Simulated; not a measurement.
# Tb2B2Al2, PBE: a self-consistent calculation at fixed positions

Program: an electronic-structure code (development build), plane waves with its own PAW datasets. The cell is a known structure type with other elements put in, at an estimated volume. It was generated, and needn't be a real material.

## Input

Lengths are in Å, energies in eV and positions fractional. Keys for the starting density, mixing and convergence are left out.

```yaml
crystal:
  lattice:
    - [3.75975193, 0.0, 0.0]
    - [1.87987547, -4.84622995, 0.0]
    - [0.0, 0.0, -5.37267373]
  atoms:
    - { symbol: Tb, position: [0.3058, 0.3884, 0.75] }
    - { symbol: Tb, position: [0.6942, 0.6116, 0.25] }
    - { symbol: B, position: [0.5992, 0.8016, 0.75] }
    - { symbol: B, position: [0.4008, 0.1984, 0.25] }
    - { symbol: Al, position: [0.0, 0.0, 0.0] }
    - { symbol: Al, position: [0.0, 0.0, 0.5] }
kpoints:
  mp_grid: { grid: [5, 4, 4], shift: [0.0, 0.0, 0.0] }
magnetization:
  spin_polarized: true
scf:
  occupations: { method: fermi_dirac }
hamiltonian:
  pseudopotentials: { kind: paw }
  xc: pbe
basis:
  ecutwfc: 420
```

## Result

- Free energy: -21275.3193 eV per cell, -3545.8866 eV per atom (its zero depends on the PAW datasets)
- Energy extrapolated to zero smearing: -21275.1328 eV per cell
- Valence electrons: 50
- k-points at the start of the run: 33
- Spin: collinear
- Total spin moment of the cell: about 12.2 μB

Electrons near each atom are the smooth valence density's integral over a sphere (radii in Å: Tb 1.40, B 1.15, Al 1.40). The spheres may overlap, only waves up to 11 Å⁻¹ are summed, and the values aren't ionic charges. The spin moments are the program's own, from other spheres that don't overlap.

| Atom | Electrons | Spin moment, μB |
|---|---|---|
| Tb 1 | 16.85 | 6.00 |
| Tb 2 | 16.85 | 6.00 |
| B 3 | 2.54 | -0.01 |
| B 4 | 2.54 | -0.01 |
| Al 5 | 2.28 | -0.01 |
| Al 6 | 2.28 | -0.01 |

Long-wave Fourier components of the smooth valence density, as its integral over the cell times exp(-iG·r), in electrons:

| h k l | d, Å | Re | Im |
|---|---|---|---|
| 0 1 0 | 4.846 | -18.6 | 0.00 |
| 0 1 1 | 3.599 | 13.5 | 0.00 |
| 0 1 -1 | 3.599 | -13.5 | 0.00 |
| 1 0 0 | 3.505 | -9.83 | 0.00 |
| 1 1 0 | 3.505 | -9.83 | 0.00 |
| 1 0 1 | 2.936 | 19.6 | 0.00 |
| 1 0 -1 | 2.936 | -19.6 | 0.00 |
| 1 1 1 | 2.936 | -19.6 | 0.00 |
| 1 1 -1 | 2.936 | 19.6 | 0.00 |
| 0 0 2 | 2.686 | -22.7 | 0.00 |
| 1 2 0 | 2.450 | 17.4 | 0.00 |
| 1 -1 0 | 2.450 | 17.4 | 0.00 |
| 0 2 0 | 2.423 | 1.86 | 0.00 |
| 0 1 2 | 2.349 | 13.6 | 0.00 |

This state isn't known to be the ground state. An open f shell has many self-consistent states, and a run often ends in a higher one.
